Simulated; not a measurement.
# Fe2Ni, PBEsol: a self-consistent calculation at fixed positions

Program: an electronic-structure code (development build), plane waves with its own PAW datasets. The cell is a known structure type with other elements put in, at an estimated volume. It was generated, and needn't be a real material.

## Input

Lengths are in Å, energies in eV and positions fractional. Keys for the starting density, mixing and convergence are left out.

```yaml
crystal:
  lattice:
    - [2.59388315, 0.0, 0.0]
    - [-1.29694158, 2.2463687, 0.0]
    - [0.0, 0.0, 6.35356114]
  atoms:
    - { symbol: Fe, position: [0.0, 0.0, 0.0], spin: 3.29, spin_axis: [0.0, 0.0, 1.0] }
    - { symbol: Ni, position: [0.333333333, 0.666666667, 0.333333333], spin: 1.64, spin_axis: [1.0, 0.0, 0.0] }
    - { symbol: Fe, position: [0.666666667, 0.333333333, 0.666666667], spin: 3.29, spin_axis: [0.0, 0.0, -1.0] }
kpoints:
  mp_grid: { grid: [8, 8, 3], shift: [0.0, 0.0, 0.0] }
magnetization:
  noncollinear: true
  spin_orbit: false
scf:
  occupations: { method: fermi_dirac }
hamiltonian:
  pseudopotentials: { kind: paw }
  xc: pbesol
basis:
  ecutwfc: 420
```

## Result

The moments were held by a constraint that the input above leaves out: spin_locking {"lock_directions": true}.

- Free energy: -14702.0541 eV per cell, -4900.6847 eV per atom (its zero depends on the PAW datasets)
- Energy extrapolated to zero smearing: -14701.9779 eV per cell
- Valence electrons: 50
- k-points at the start of the run: 25
- Spin: spinor wavefunctions
- Total spin moment of the cell: about (0.0, 0.0, 0.0) μB

Electrons near each atom are the smooth valence density's integral over a sphere (radii in Å: Fe 1.40, Ni 1.38). The spheres may overlap, only waves up to 11 Å⁻¹ are summed, and the values aren't ionic charges. The spin moments are the program's own, under a smooth weight round each atom that overlaps its neighbours', so an atom can show some of a neighbour's spin and they needn't add up to the total.

| Atom | Electrons | Spin moment (x, y, z), μB |
|---|---|---|
| Fe 1 | 15.74 | 0.00, 0.00, 2.28 |
| Ni 2 | 17.73 | 0.00, 0.00, 0.00 |
| Fe 3 | 15.74 | 0.00, 0.00, -2.28 |

Long-wave Fourier components of the smooth valence density, as its integral over the cell times exp(-iG·r), in electrons:

| h k l | d, Å | Re | Im |
|---|---|---|---|
| 0 0 1 | 6.354 | -1.05 | -1.81 |
| 0 0 2 | 3.177 | -1.10 | 1.91 |
| 1 0 0 | 2.246 | -1.08 | -1.87 |
| 0 1 0 | 2.246 | -1.08 | 1.87 |
| 1 -1 0 | 2.246 | -1.08 | 1.87 |
| 0 1 1 | 2.118 | 28.5 | 0.00 |
| 0 1 -1 | 2.118 | -1.07 | -1.85 |
| 1 0 1 | 2.118 | -1.07 | 1.85 |
| 1 0 -1 | 2.118 | 28.5 | 0.00 |
| 1 -1 1 | 2.118 | 28.5 | 0.00 |
| 1 -1 -1 | 2.118 | -1.07 | -1.85 |
| 0 0 3 | 2.118 | 28.6 | 0.00 |
| 1 0 2 | 1.834 | 24.9 | 0.00 |
| 1 0 -2 | 1.834 | -1.01 | 1.75 |
